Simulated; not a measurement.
# TbV2Ge2, PBE with spin-orbit coupling: a self-consistent calculation at fixed positions

Program: an electronic-structure code (development build), plane waves with its own PAW datasets. The cell is a known structure type with other elements put in, at an estimated volume. It was generated, and needn't be a real material.

## Input

Lengths are in Å, energies in eV and positions fractional. Keys for the starting density, mixing and convergence are left out.

```yaml
crystal:
  lattice:
    - [0.0, 4.124741, 0.0]
    - [4.124741, 0.0, 0.0]
    - [2.062371, 2.062371, -5.017009]
  atoms:
    - { symbol: Tb, position: [0.0, 0.0, 0.0], spin: 6, spin_axis: [0.0, 1.0, 0.0] }
    - { symbol: V, position: [0.75, 0.25, 0.5], spin: 2, spin_axis: [0.0, 1.0, 0.0] }
    - { symbol: V, position: [0.25, 0.75, 0.5], spin: 2, spin_axis: [0.0, 1.0, 0.0] }
    - { symbol: Ge, position: [0.375, 0.375, 0.25] }
    - { symbol: Ge, position: [0.625, 0.625, 0.75] }
kpoints:
  mp_grid: { grid: [5, 5, 4], shift: [0.5, 0.5, 0.0] }
magnetization:
  noncollinear: true
  spin_orbit: true
scf:
  occupations: { method: fermi_dirac, width: 0.0437 }
hamiltonian:
  pseudopotentials: { kind: paw_fr }
  xc: pbe
basis:
  ecutwfc: 420
```

## Result

- Free energy: -24371.5168 eV per cell, -4874.3034 eV per atom (its zero depends on the PAW datasets)
- Energy extrapolated to zero smearing: -24371.4893 eV per cell
- Valence electrons: 73
- k-points at the start of the run: 51
- Spin: spinor wavefunctions
- Total spin moment of the cell: about (0.1, 0.0, 5.8) μB

Electrons near each atom are the smooth valence density's integral over a sphere (radii in Å: Tb 1.40, V 1.40, Ge 1.40). The spheres may overlap, only waves up to 11 Å⁻¹ are summed, and the values aren't ionic charges. The spin moments are the program's own, under a smooth weight round each atom that overlaps its neighbours', so an atom can show some of a neighbour's spin and they needn't add up to the total.

| Atom | Electrons | Spin moment (x, y, z), μB |
|---|---|---|
| Tb 1 | 16.81 | 0.09, 0.00, 5.60 |
| V 2 | 12.50 | 0.00, 0.00, -0.02 |
| V 3 | 12.50 | 0.00, 0.00, -0.02 |
| Ge 4 | 13.52 | 0.00, 0.00, -0.01 |
| Ge 5 | 13.52 | 0.00, 0.00, -0.01 |

Long-wave Fourier components of the smooth valence density, as its integral over the cell times exp(-iG·r), in electrons:

| h k l | d, Å | Re | Im |
|---|---|---|---|
| 0 0 1 | 5.017 | -6.48 | 0.00 |
| 0 1 0 | 3.815 | -1.95 | 0.00 |
| 0 1 1 | 3.815 | -1.95 | 0.00 |
| 1 0 0 | 3.815 | -1.95 | 0.00 |
| 1 0 1 | 3.815 | -1.95 | 0.00 |
| 1 1 1 | 2.917 | 14.0 | 0.00 |
| 1 -1 0 | 2.917 | 14.0 | 0.00 |
| 0 1 2 | 2.598 | 22.8 | 0.00 |
| 0 1 -1 | 2.598 | 22.8 | 0.00 |
| 1 0 2 | 2.598 | 22.8 | 0.00 |
| 1 0 -1 | 2.598 | 22.8 | 0.00 |
| 1 1 0 | 2.522 | 24.3 | 0.00 |
| 1 1 2 | 2.522 | 24.3 | 0.00 |
| 1 -1 1 | 2.522 | 24.3 | 0.00 |

This state isn't known to be the ground state. An open f shell has many self-consistent states, and a run often ends in a higher one.
